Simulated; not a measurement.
# Tl2Au2P2Se6, PBEsol: a self-consistent calculation at fixed positions

Program: an electronic-structure code (development build), plane waves with its own PAW datasets. The cell is strained, with displaced atoms. It was generated, and needn't be a real material.

## Input

Lengths are in Å, energies in eV and positions fractional. Keys for the starting density, mixing and convergence are left out.

```yaml
crystal:
  lattice:
    - [6.161707, 3.416859, -0.020811]
    - [6.307166, -3.66526, -0.036961]
    - [-1.866173, -3.517968, -6.919132]
  atoms:
    - { symbol: Tl, position: [0.05818, 0.286731, 0.767549] }
    - { symbol: Tl, position: [0.945501, 0.713946, 0.234453] }
    - { symbol: Au, position: [0.24708, 0.757804, 0.996619] }
    - { symbol: Au, position: [0.764021, 0.236355, 0.996915] }
    - { symbol: P, position: [0.378445, 0.024173, 0.35004] }
    - { symbol: P, position: [0.625924, 0.961147, 0.654098] }
    - { symbol: Se, position: [0.428427, 0.234868, 0.18926] }
    - { symbol: Se, position: [0.573833, 0.774879, 0.811163] }
    - { symbol: Se, position: [0.005822, 0.809603, 0.66823] }
    - { symbol: Se, position: [0.521175, 0.683597, 0.326272] }
    - { symbol: Se, position: [0.00037, 0.200765, 0.325117] }
    - { symbol: Se, position: [0.480451, 0.317472, 0.676958] }
kpoints:
  mp_grid: { grid: [4, 3, 3], shift: [0.0, 0.0, 0.5] }
magnetization:
  spin_polarized: false
scf:
  occupations: { method: fermi_dirac }
  lower_state_search: "off"
hamiltonian:
  pseudopotentials: { kind: paw }
  xc: pbesol
basis:
  ecutwfc: 420
```

## Result

- Free energy: -82632.5016 eV per cell, -6886.0418 eV per atom (its zero depends on the PAW datasets)
- Energy extrapolated to zero smearing: -82632.4998 eV per cell
- Valence electrons: 170
- k-points at the start of the run: 19
- Spin: not polarised

Electrons near each atom are the smooth valence density's integral over a sphere (radii in Å: Tl 1.40, Au 1.40, P 1.39, Se 1.40). The spheres may overlap, only waves up to 11 Å⁻¹ are summed, and the values aren't ionic charges.

| Atom | Electrons |
|---|---|
| Tl 1 | 11.13 |
| Tl 2 | 11.13 |
| Au 3 | 17.96 |
| Au 4 | 17.98 |
| P 5 | 5.10 |
| P 6 | 5.12 |
| Se 7 | 14.99 |
| Se 8 | 15.13 |
| Se 9 | 15.16 |
| Se 10 | 15.20 |
| Se 11 | 15.20 |
| Se 12 | 15.17 |

Long-wave Fourier components of the smooth valence density, as its integral over the cell times exp(-iG·r), in electrons:

| h k l | d, Å | Re | Im |
|---|---|---|---|
| 0 0 1 | 6.920 | 15.9 | 0.58 |
| 1 1 0 | 6.007 | 17.6 | -0.55 |
| 0 1 0 | 5.970 | 6.22 | -0.04 |
| 1 0 -1 | 5.795 | 1.48 | 0.51 |
| 0 1 1 | 5.402 | -7.47 | 0.46 |
| 1 1 -1 | 5.284 | 31.2 | -1.07 |
| 1 0 0 | 5.246 | -8.64 | -0.44 |
| 1 1 1 | 4.036 | 6.93 | 0.54 |
| 0 1 -1 | 3.965 | 7.76 | -1.91 |
| 1 0 -2 | 3.923 | 9.70 | 0.83 |
| 1 2 0 | 3.646 | 5.00 | -0.09 |
| 1 -1 -1 | 3.539 | -29.3 | 2.24 |
| 2 1 -1 | 3.520 | 1.38 | -2.22 |
| 0 1 2 | 3.487 | -8.15 | 1.01 |

This state isn't known to be the ground state.
